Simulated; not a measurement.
# Cu4K4O8, PBE +U: a self-consistent calculation at fixed positions

Program: an electronic-structure code (development build), plane waves with its own PAW datasets. The cell matches entry 1530993 of the Crystallography Open Database, at 0.964 times its volume per atom.

## Input

Lengths are in Å, energies in eV and positions fractional. Keys for the starting density, mixing and convergence are left out.

```yaml
crystal:
  lattice:
    - [4.32195993, 0.0, 0.0]
    - [0.0, 11.55716782, 0.0]
    - [0.0, 0.0, -5.3513273]
  atoms:
    - { symbol: Cu, position: [0.0, 0.0059, 0.75] }
    - { symbol: Cu, position: [0.5, 0.5059, 0.75] }
    - { symbol: Cu, position: [0.0, 0.9941, 0.25] }
    - { symbol: Cu, position: [0.5, 0.4941, 0.25] }
    - { symbol: K, position: [0.0, 0.3005, 0.75] }
    - { symbol: K, position: [0.5, 0.8005, 0.75] }
    - { symbol: K, position: [0.0, 0.6995, 0.25] }
    - { symbol: K, position: [0.5, 0.1995, 0.25] }
    - { symbol: O, position: [0.0, 0.1049, 0.0] }
    - { symbol: O, position: [0.5, 0.6049, 0.0] }
    - { symbol: O, position: [0.0, 0.8951, 0.5] }
    - { symbol: O, position: [0.5, 0.3951, 0.5] }
    - { symbol: O, position: [0.0, 0.8951, 0.0] }
    - { symbol: O, position: [0.5, 0.3951, 0.0] }
    - { symbol: O, position: [0.0, 0.1049, 0.5] }
    - { symbol: O, position: [0.5, 0.6049, 0.5] }
kpoints:
  mp_grid: { grid: [4, 2, 4], shift: [0.0, 0.0, 0.5] }
magnetization:
  spin_polarized: false
scf:
  occupations: { method: fermi_dirac }
hamiltonian:
  pseudopotentials: { kind: paw }
  xc: pbe
  hubbard:
    projectors: all-electron-ortho-atomic
    sites: [{ species: Cu, l: d, u_eff: 2.16 }]
basis:
  ecutwfc: 420
```

## Result

- Free energy: -37184.9313 eV per cell, -2324.0582 eV per atom (its zero depends on the PAW datasets)
- Energy extrapolated to zero smearing: -37184.9295 eV per cell
- Valence electrons: 160
- k-points at the start of the run: 12
- Spin: not polarised

Electrons near each atom are the smooth valence density's integral over a sphere (radii in Å: Cu 1.40, K 1.40, O 0.95). The spheres may overlap, only waves up to 11 Å⁻¹ are summed, and the values aren't ionic charges.

| Atom | Electrons |
|---|---|
| Cu 1 | 20.17 |
| Cu 2 | 20.17 |
| Cu 3 | 20.17 |
| Cu 4 | 20.17 |
| K 5 | 7.88 |
| K 6 | 7.88 |
| K 7 | 7.88 |
| K 8 | 7.88 |
| O 9 | 5.66 |
| O 10 | 5.66 |
| O 11 | 5.66 |
| O 12 | 5.66 |
| O 13 | 5.66 |
| O 14 | 5.66 |
| O 15 | 5.66 |
| O 16 | 5.66 |

Eigenvalues of the Hubbard occupation matrices (for one spin):

- Cu 1 3d: 0.64 0.97 0.99 0.99 1.00
- Cu 2 3d: 0.64 0.97 0.99 0.99 1.00
- Cu 3 3d: 0.64 0.97 0.99 0.99 1.00
- Cu 4 3d: 0.64 0.97 0.99 0.99 1.00

Long-wave Fourier components of the smooth valence density, as its integral over the cell times exp(-iG·r), in electrons:

| h k l | d, Å | Re | Im |
|---|---|---|---|
| 0 2 0 | 5.779 | 56.6 | 0.00 |
| 1 1 0 | 4.048 | 89.0 | 0.00 |
| 1 -1 0 | 4.048 | 89.0 | 0.00 |
| 0 2 1 | 3.926 | -10.0 | 0.00 |
| 0 2 -1 | 3.926 | 10.0 | 0.00 |
| 1 1 1 | 3.228 | 22.8 | 0.00 |
| 1 1 -1 | 3.228 | -22.8 | 0.00 |
| 1 -1 1 | 3.228 | -22.8 | 0.00 |
| 1 -1 -1 | 3.228 | 22.8 | 0.00 |
| 0 4 0 | 2.889 | 30.7 | 0.00 |
| 1 3 0 | 2.876 | 58.0 | 0.00 |
| 1 -3 0 | 2.876 | 58.0 | 0.00 |
| 0 0 2 | 2.676 | -39.2 | 0.00 |
| 0 4 1 | 2.542 | 24.2 | 0.00 |

This state isn't known to be the ground state.
